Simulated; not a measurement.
# Ni3Mn, a composed functional: a self-consistent calculation at fixed positions

Program: an electronic-structure code (development build), plane waves with its own PAW datasets. The cell matches entry 1523338 of the Crystallography Open Database, at 1.029 times its volume per atom.

## Input

Lengths are in Å, energies in eV and positions fractional. Keys for the starting density, mixing and convergence are left out.

```yaml
crystal:
  lattice:
    - [3.62699, 0.0, 0.0]
    - [0.0, 3.62699, 0.0]
    - [0.0, 0.0, 3.62699]
  atoms:
    - { symbol: Ni, position: [0.0, 0.5, 0.5] }
    - { symbol: Ni, position: [0.5, 0.0, 0.5] }
    - { symbol: Ni, position: [0.5, 0.5, 0.0] }
    - { symbol: Mn, position: [0.0, 0.0, 0.0] }
kpoints:
  mp_grid: { grid: [3, 3, 3], shift: [0, 0, 0] }
magnetization:
  spin_polarized: false
scf:
  occupations: { method: fermi_dirac }
hamiltonian:
  pseudopotentials: { kind: paw }
  xc:
    exchange: pbe
    correlation: pbe
    exx: { coeff: 0.457, omega: 0.131 }
basis:
  ecutwfc: 420
```

## Result

The hybrid ran on the mesh above. Its free energy and density were then corrected to a 5×5×5 mesh, by adding the change that a PBE run showed between the two meshes.

- Free energy: -21400.7276 eV per cell, -5350.1819 eV per atom (its zero depends on the PAW datasets)
- Valence electrons: 69
- k-points at the start of the run: 4
- Spin: not polarised

Electrons near each atom are the smooth valence density's integral over a sphere (radii in Å: Ni 1.38, Mn 1.40). The spheres may overlap, only waves up to 11 Å⁻¹ are summed, and the values aren't ionic charges.

| Atom | Electrons |
|---|---|
| Ni 1 | 17.87 |
| Ni 2 | 17.87 |
| Ni 3 | 17.87 |
| Mn 4 | 14.61 |

Long-wave Fourier components of the smooth valence density, as its integral over the cell times exp(-iG·r), in electrons:

| h k l | d, Å | Re | Im |
|---|---|---|---|
| 0 0 1 | 3.627 | -3.39 | 0.00 |
| 0 1 0 | 3.627 | -3.39 | 0.00 |
| 1 0 0 | 3.627 | -3.39 | 0.00 |
| 0 1 1 | 2.565 | -3.26 | 0.00 |
| 0 1 -1 | 2.565 | -3.26 | 0.00 |
| 1 0 1 | 2.565 | -3.26 | 0.00 |
| 1 0 -1 | 2.565 | -3.26 | 0.00 |
| 1 1 0 | 2.565 | -3.26 | 0.00 |
| 1 -1 0 | 2.565 | -3.26 | 0.00 |
| 1 1 1 | 2.094 | 40.7 | 0.00 |
| 1 1 -1 | 2.094 | 40.7 | 0.00 |
| 1 -1 1 | 2.094 | 40.7 | 0.00 |
| 1 -1 -1 | 2.094 | 40.7 | 0.00 |
| 0 0 2 | 1.813 | 35.7 | 0.00 |

This state isn't known to be the ground state.
